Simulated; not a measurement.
# La4Pb2Zn10, a composed functional: a self-consistent calculation at fixed positions

Program: an electronic-structure code (development build), plane waves with its own PAW datasets. The cell is a known structure type with other elements put in, at an estimated volume. It was generated, and needn't be a real material.

## Input

Lengths are in Å, energies in eV and positions fractional. Keys for the starting density, mixing and convergence are left out.

```yaml
crystal:
  lattice:
    - [4.566214, 0.0, 0.0]
    - [2.283107, -8.404872, 0.0]
    - [0.0, 0.0, -9.165139]
  atoms:
    - { symbol: La, position: [0.79365, 0.4127, 0.75] }
    - { symbol: La, position: [0.20635, 0.5873, 0.25] }
    - { symbol: La, position: [0.0, 0.0, 0.0] }
    - { symbol: La, position: [0.0, 0.0, 0.5] }
    - { symbol: Pb, position: [0.44323, 0.11354, 0.75] }
    - { symbol: Pb, position: [0.55677, 0.88646, 0.25] }
    - { symbol: Zn, position: [0.18519, 0.62962, 0.89132] }
    - { symbol: Zn, position: [0.81481, 0.37038, 0.39132] }
    - { symbol: Zn, position: [0.81481, 0.37038, 0.10868] }
    - { symbol: Zn, position: [0.18519, 0.62962, 0.60868] }
    - { symbol: Zn, position: [0.3441, 0.3118, 0.98482] }
    - { symbol: Zn, position: [0.6559, 0.6882, 0.48482] }
    - { symbol: Zn, position: [0.6559, 0.6882, 0.01518] }
    - { symbol: Zn, position: [0.3441, 0.3118, 0.51518] }
    - { symbol: Zn, position: [0.60207, 0.79586, 0.75] }
    - { symbol: Zn, position: [0.39793, 0.20414, 0.25] }
kpoints:
  mp_grid: { grid: [4, 2, 2], shift: [0.0, 0.5, 0.0] }
magnetization:
  spin_polarized: false
scf:
  occupations: { method: fermi_dirac }
  lower_state_search: "off"
hamiltonian:
  pseudopotentials: { kind: paw }
  xc: { exchange: r2scan, correlation: pbe }
basis:
  ecutwfc: 500
```

## Result

- Free energy: -82151.9811 eV per cell, -5134.4988 eV per atom (its zero depends on the PAW datasets)
- Energy extrapolated to zero smearing: -82151.8825 eV per cell
- Valence electrons: 192
- k-points at the start of the run: 8
- Spin: not polarised

Electrons near each atom are the smooth valence density's integral over a sphere (radii in Å: La 1.40, Pb 1.40, Zn 1.40). The spheres may overlap, only waves up to 11 Å⁻¹ are summed, and the values aren't ionic charges.

| Atom | Electrons |
|---|---|
| La 1 | 8.20 |
| La 2 | 8.20 |
| La 3 | 8.12 |
| La 4 | 8.12 |
| Pb 5 | 12.31 |
| Pb 6 | 12.31 |
| Zn 7 | 11.33 |
| Zn 8 | 11.33 |
| Zn 9 | 11.33 |
| Zn 10 | 11.33 |
| Zn 11 | 11.37 |
| Zn 12 | 11.37 |
| Zn 13 | 11.37 |
| Zn 14 | 11.37 |
| Zn 15 | 11.23 |
| Zn 16 | 11.23 |

Long-wave Fourier components of the smooth valence density, as its integral over the cell times exp(-iG·r), in electrons:

| h k l | d, Å | Re | Im |
|---|---|---|---|
| 0 1 0 | 8.405 | -20.0 | 0.00 |
| 0 1 1 | 6.194 | -12.8 | 0.00 |
| 0 1 -1 | 6.194 | 12.8 | 0.00 |
| 0 0 2 | 4.583 | 6.79 | 0.00 |
| 1 0 0 | 4.407 | -25.2 | 0.00 |
| 1 1 0 | 4.407 | -25.1 | 0.00 |
| 0 2 0 | 4.202 | -26.0 | 0.00 |
| 0 1 2 | 4.023 | -18.1 | 0.00 |
| 0 1 -2 | 4.023 | -18.1 | 0.00 |
| 1 0 1 | 3.971 | 9.37 | 0.00 |
| 1 0 -1 | 3.971 | -9.37 | 0.00 |
| 1 1 1 | 3.971 | -9.38 | 0.00 |
| 1 1 -1 | 3.971 | 9.38 | 0.00 |
| 0 2 1 | 3.820 | 19.7 | 0.00 |

This state isn't known to be the ground state.
